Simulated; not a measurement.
# Hg4Se4, PBE: a self-consistent calculation at fixed positions

Program: an electronic-structure code (development build), plane waves with its own PAW datasets. The cell is strained, with displaced atoms. It was generated, and needn't be a real material.

## Input

Lengths are in Å, energies in eV and positions fractional. Keys for the starting density, mixing and convergence are left out.

```yaml
crystal:
  lattice:
    - [-3.024179, 6.06329, 3.026881]
    - [3.107911, -2.962297, 5.998799]
    - [3.043989, 3.012915, 0.05727]
  atoms:
    - { symbol: Hg, position: [7.8e-05, 0.017207, 0.003108] }
    - { symbol: Hg, position: [0.025204, 0.503185, 0.491502] }
    - { symbol: Hg, position: [0.496935, 0.717908, 0.773156] }
    - { symbol: Hg, position: [0.508145, 0.245803, 0.248859] }
    - { symbol: Se, position: [0.108972, 0.16474, 0.441545] }
    - { symbol: Se, position: [0.12608, 0.680419, 0.901066] }
    - { symbol: Se, position: [0.62381, 0.936615, 0.165845] }
    - { symbol: Se, position: [0.671524, 0.466706, 0.646589] }
kpoints:
  mp_grid: { grid: [3, 3, 5], shift: [0.5, 0.5, 0.0] }
magnetization:
  spin_polarized: false
scf:
  occupations: { method: fermi_dirac }
  lower_state_search: "off"
hamiltonian:
  pseudopotentials: { kind: paw }
  xc: pbe
basis:
  ecutwfc: 420
```

## Result

- Free energy: -77130.5809 eV per cell, -9641.3226 eV per atom (its zero depends on the PAW datasets)
- Energy extrapolated to zero smearing: -77130.5776 eV per cell
- Valence electrons: 144
- k-points at the start of the run: 23
- Spin: not polarised

Electrons near each atom are the smooth valence density's integral over a sphere (radii in Å: Hg 1.40, Se 1.40). The spheres may overlap, only waves up to 11 Å⁻¹ are summed, and the values aren't ionic charges.

| Atom | Electrons |
|---|---|
| Hg 1 | 18.72 |
| Hg 2 | 18.75 |
| Hg 3 | 18.68 |
| Hg 4 | 18.54 |
| Se 5 | 15.15 |
| Se 6 | 15.12 |
| Se 7 | 15.05 |
| Se 8 | 15.14 |

Long-wave Fourier components of the smooth valence density, as its integral over the cell times exp(-iG·r), in electrons:

| h k l | d, Å | Re | Im |
|---|---|---|---|
| 0 1 0 | 7.248 | -2.81 | 1.41 |
| 1 0 0 | 6.979 | 4.03 | 1.26 |
| 1 -1 0 | 5.566 | 0.29 | 3.57 |
| 1 1 0 | 4.620 | 2.95 | -4.41 |
| 1 0 1 | 4.102 | -2.85 | 3.99 |
| 0 0 1 | 4.085 | -0.48 | 0.72 |
| 0 1 1 | 3.689 | -1.35 | -4.40 |
| 0 2 0 | 3.624 | 6.81 | -16.3 |
| 1 -1 1 | 3.611 | -0.88 | 7.08 |
| 1 1 1 | 3.530 | 51.0 | 44.0 |
| 1 -2 0 | 3.490 | 56.7 | 41.9 |
| 2 0 0 | 3.490 | 50.8 | -50.6 |
| 0 1 -1 | 3.441 | 61.0 | 48.3 |
| 2 -1 0 | 3.398 | 4.53 | 4.18 |

This state isn't known to be the ground state.
